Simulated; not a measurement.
# Ho3Al9, PBE: a self-consistent calculation at fixed positions

Program: an electronic-structure code (development build), plane waves with its own PAW datasets. The cell is strained, with displaced atoms. It was generated, and needn't be a real material.

## Input

Lengths are in Å, energies in eV and positions fractional. Keys for the starting density, mixing and convergence are left out.

```yaml
crystal:
  lattice:
    - [6.199778, 0.004428, 0.036171]
    - [-3.096054, 5.355281, -0.000243]
    - [0.038706, -3.548157, 7.077592]
  atoms:
    - { symbol: Ho, position: [0.974964, 0.990389, 0.009774] }
    - { symbol: Al, position: [0.497748, 0.03212, 0.002338] }
    - { symbol: Al, position: [0.011303, 0.537672, 0.019866] }
    - { symbol: Al, position: [0.493826, 0.498766, 0.002521] }
    - { symbol: Ho, position: [0.210424, 0.427218, 0.653544] }
    - { symbol: Ho, position: [0.789327, 0.542125, 0.32574] }
    - { symbol: Al, position: [0.307362, 0.62375, 0.345966] }
    - { symbol: Al, position: [0.743608, 0.014005, 0.310314] }
    - { symbol: Al, position: [0.278983, 0.027789, 0.3137] }
    - { symbol: Al, position: [0.255256, 0.955266, 0.659458] }
    - { symbol: Al, position: [0.705666, 0.440669, 0.66894] }
    - { symbol: Al, position: [0.718866, 0.982899, 0.679009] }
kpoints:
  mp_grid: { grid: [4, 4, 3], shift: [0.0, 0.0, 0.5] }
magnetization:
  spin_polarized: false
scf:
  occupations: { method: fermi_dirac }
  lower_state_search: "off"
hamiltonian:
  pseudopotentials: { kind: paw }
  xc: pbe
basis:
  ecutwfc: 420
```

## Result

- Free energy: -38792.4983 eV per cell, -3232.7082 eV per atom (its zero depends on the PAW datasets)
- Energy extrapolated to zero smearing: -38791.5010 eV per cell
- Valence electrons: 90
- k-points at the start of the run: 26
- Spin: not polarised

Electrons near each atom are the smooth valence density's integral over a sphere (radii in Å: Ho 1.40, Al 1.40). The spheres may overlap, only waves up to 11 Å⁻¹ are summed, and the values aren't ionic charges.

| Atom | Electrons |
|---|---|
| Ho 1 | 19.11 |
| Al 2 | 2.08 |
| Al 3 | 2.10 |
| Al 4 | 2.05 |
| Ho 5 | 19.05 |
| Ho 6 | 19.13 |
| Al 7 | 2.13 |
| Al 8 | 2.11 |
| Al 9 | 2.14 |
| Al 10 | 2.07 |
| Al 11 | 2.01 |
| Al 12 | 2.02 |

Long-wave Fourier components of the smooth valence density, as its integral over the cell times exp(-iG·r), in electrons:

| h k l | d, Å | Re | Im |
|---|---|---|---|
| 0 0 1 | 7.089 | -0.08 | -2.97 |
| 1 0 0 | 5.223 | 22.6 | 2.62 |
| 1 -1 0 | 5.192 | 18.1 | 0.61 |
| 0 1 -1 | 5.187 | 20.1 | 2.26 |
| 1 -1 1 | 4.801 | -12.4 | 1.39 |
| 0 1 0 | 4.797 | -12.8 | -1.26 |
| 1 0 -1 | 4.767 | -14.3 | 6.10 |
| 1 0 1 | 3.804 | 35.3 | 3.01 |
| 1 -1 -1 | 3.763 | 37.7 | -2.00 |
| 0 1 -2 | 3.761 | 36.3 | 1.91 |
| 0 0 2 | 3.545 | 0.52 | -4.19 |
| 1 -1 2 | 3.344 | 36.7 | 0.29 |
| 0 1 1 | 3.342 | 35.9 | 3.23 |
| 1 0 -2 | 3.312 | 33.6 | 1.04 |

This state isn't known to be the ground state.
